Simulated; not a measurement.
# As4La4, PBE: a self-consistent calculation at fixed positions

Program: an electronic-structure code (development build), plane waves with its own PAW datasets. The cell is strained, with displaced atoms. It was generated, and needn't be a real material.

## Input

Lengths are in Å, energies in eV and positions fractional. Keys for the starting density, mixing and convergence are left out.

```yaml
crystal:
  lattice:
    - [-3.204196, 6.273368, 3.030877]
    - [3.217174, -3.273838, 6.349041]
    - [3.186529, 3.150919, -0.046137]
  atoms:
    - { symbol: As, position: [0.029007, 0.989465, 0.005182], spin: 0.125 }
    - { symbol: As, position: [0.012857, 0.522303, 0.418093], spin: 0.125 }
    - { symbol: As, position: [0.450766, 0.743314, 0.703732], spin: 0.125 }
    - { symbol: As, position: [0.476462, 0.253853, 0.230716], spin: 0.125 }
    - { symbol: La, position: [0.279978, 0.379553, 0.852058], spin: 0.125 }
    - { symbol: La, position: [0.247641, 0.873656, 0.403027], spin: 0.125 }
    - { symbol: La, position: [0.758234, 0.139001, 0.533665], spin: 0.125 }
    - { symbol: La, position: [0.751452, 0.585757, 0.123069], spin: 0.125 }
kpoints:
  mp_grid: { grid: [3, 3, 4], shift: [0.5, 0.5, 0.5] }
magnetization:
  spin_polarized: true
scf:
  occupations: { method: fermi_dirac, width: 0.0352 }
hamiltonian:
  pseudopotentials: { kind: paw }
  xc: pbe
basis:
  ecutwfc: 420
total_charge: 1.0
```

## Result

- Free energy: -44444.1286 eV per cell, -5555.5161 eV per atom (its zero depends on the PAW datasets)
- Energy extrapolated to zero smearing: -44444.1167 eV per cell
- Valence electrons: 103
- k-points at the start of the run: 18
- Spin: collinear, with every site's spin moment under 0.01 μB

Electrons near each atom are the smooth valence density's integral over a sphere (radii in Å: As 1.40, La 1.40). The spheres may overlap, only waves up to 11 Å⁻¹ are summed, and the values aren't ionic charges.

| Atom | Electrons |
|---|---|
| As 1 | 13.98 |
| As 2 | 14.08 |
| As 3 | 14.06 |
| As 4 | 14.16 |
| La 5 | 8.15 |
| La 6 | 8.22 |
| La 7 | 8.04 |
| La 8 | 8.11 |

Long-wave Fourier components of the smooth valence density, as its integral over the cell times exp(-iG·r), in electrons:

| h k l | d, Å | Re | Im |
|---|---|---|---|
| 0 1 0 | 7.679 | -3.05 | 0.86 |
| 1 0 0 | 7.229 | -0.45 | -9.92 |
| 1 -1 0 | 5.876 | -2.59 | -6.94 |
| 1 1 0 | 4.810 | 6.31 | 1.29 |
| 0 0 1 | 4.306 | -3.58 | -8.63 |
| 1 0 1 | 4.254 | 7.92 | -7.18 |
| 1 -1 1 | 3.840 | 2.86 | -5.29 |
| 0 2 0 | 3.840 | 1.41 | -1.22 |
| 0 1 1 | 3.830 | -4.51 | -1.09 |
| 1 -2 0 | 3.709 | 23.8 | 6.23 |
| 0 1 -1 | 3.685 | 22.8 | -8.37 |
| 2 0 0 | 3.615 | 21.3 | 6.48 |
| 1 1 1 | 3.613 | 21.8 | 8.83 |
| 2 -1 0 | 3.553 | 0.84 | -5.28 |

This state isn't known to be the ground state.
